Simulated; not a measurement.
# Bi4Pt6S4, PBE: a self-consistent calculation at fixed positions

Program: an electronic-structure code (development build), plane waves with its own PAW datasets. The cell is strained, with displaced atoms. It was generated, and needn't be a real material.

## Input

Lengths are in Å, energies in eV and positions fractional. Keys for the starting density, mixing and convergence are left out.

```yaml
crystal:
  lattice:
    - [-4.251899, 4.228222, 4.219139]
    - [4.256985, -4.271178, 4.267181]
    - [4.203841, 4.22312, -4.262095]
  atoms:
    - { symbol: Bi, position: [0.492053, 0.976352, 0.482463] }
    - { symbol: Bi, position: [0.009875, 0.992838, 0.007575] }
    - { symbol: Bi, position: [0.024164, 0.490306, 0.525341] }
    - { symbol: Bi, position: [0.449896, 0.504774, 0.978564] }
    - { symbol: Pt, position: [0.222171, 0.528546, 0.276005] }
    - { symbol: Pt, position: [0.736926, 0.951847, 0.206328] }
    - { symbol: Pt, position: [0.268048, 0.254831, 0.541488] }
    - { symbol: Pt, position: [0.195081, 0.755066, 0.999952] }
    - { symbol: Pt, position: [0.521571, 0.257819, 0.243607] }
    - { symbol: Pt, position: [0.916821, 0.180817, 0.710365] }
    - { symbol: S, position: [0.941041, 0.462897, 0.002855] }
    - { symbol: S, position: [0.990137, 0.918106, 0.445037] }
    - { symbol: S, position: [0.580006, 0.571, 0.582809] }
    - { symbol: S, position: [0.501271, 0.020321, 0.960562] }
kpoints:
  mp_grid: { grid: [3, 3, 3], shift: [0.0, 0.5, 0.5] }
magnetization:
  spin_polarized: false
scf:
  occupations: { method: fermi_dirac }
  lower_state_search: "off"
hamiltonian:
  pseudopotentials: { kind: paw }
  xc: pbe
basis:
  ecutwfc: 420
```

## Result

- Free energy: -128334.8603 eV per cell, -9166.7757 eV per atom (its zero depends on the PAW datasets)
- Energy extrapolated to zero smearing: -128334.7949 eV per cell
- Valence electrons: 192
- k-points at the start of the run: 14
- Spin: not polarised

Electrons near each atom are the smooth valence density's integral over a sphere (radii in Å: Bi 1.40, Pt 1.40, S 1.32). The spheres may overlap, only waves up to 11 Å⁻¹ are summed, and the values aren't ionic charges.

| Atom | Electrons |
|---|---|
| Bi 1 | 12.86 |
| Bi 2 | 12.81 |
| Bi 3 | 12.77 |
| Bi 4 | 12.80 |
| Pt 5 | 17.24 |
| Pt 6 | 17.19 |
| Pt 7 | 17.09 |
| Pt 8 | 17.12 |
| Pt 9 | 17.11 |
| Pt 10 | 17.08 |
| S 11 | 5.77 |
| S 12 | 5.53 |
| S 13 | 5.24 |
| S 14 | 5.60 |

Long-wave Fourier components of the smooth valence density, as its integral over the cell times exp(-iG·r), in electrons:

| h k l | d, Å | Re | Im |
|---|---|---|---|
| 0 1 -1 | 6.019 | -3.84 | 28.7 |
| 1 -1 0 | 6.013 | -4.54 | 26.0 |
| 0 1 0 | 5.995 | 5.22 | -17.7 |
| 1 0 -1 | 5.988 | 4.06 | -20.3 |
| 1 0 0 | 5.958 | 3.71 | -22.8 |
| 0 0 1 | 5.945 | -0.15 | -23.4 |
| 1 1 -1 | 4.243 | 3.08 | -0.27 |
| 1 -1 -1 | 4.230 | 4.23 | -12.0 |
| 1 -1 1 | 4.225 | -0.15 | -0.77 |
| 0 2 -1 | 3.480 | -10.3 | 19.0 |
| 1 -2 1 | 3.479 | -6.70 | -36.3 |
| 1 -2 0 | 3.475 | 8.24 | 17.4 |
| 1 1 -2 | 3.464 | -5.06 | -26.3 |
| 2 -1 -1 | 3.461 | -19.7 | 21.0 |

This state isn't known to be the ground state.
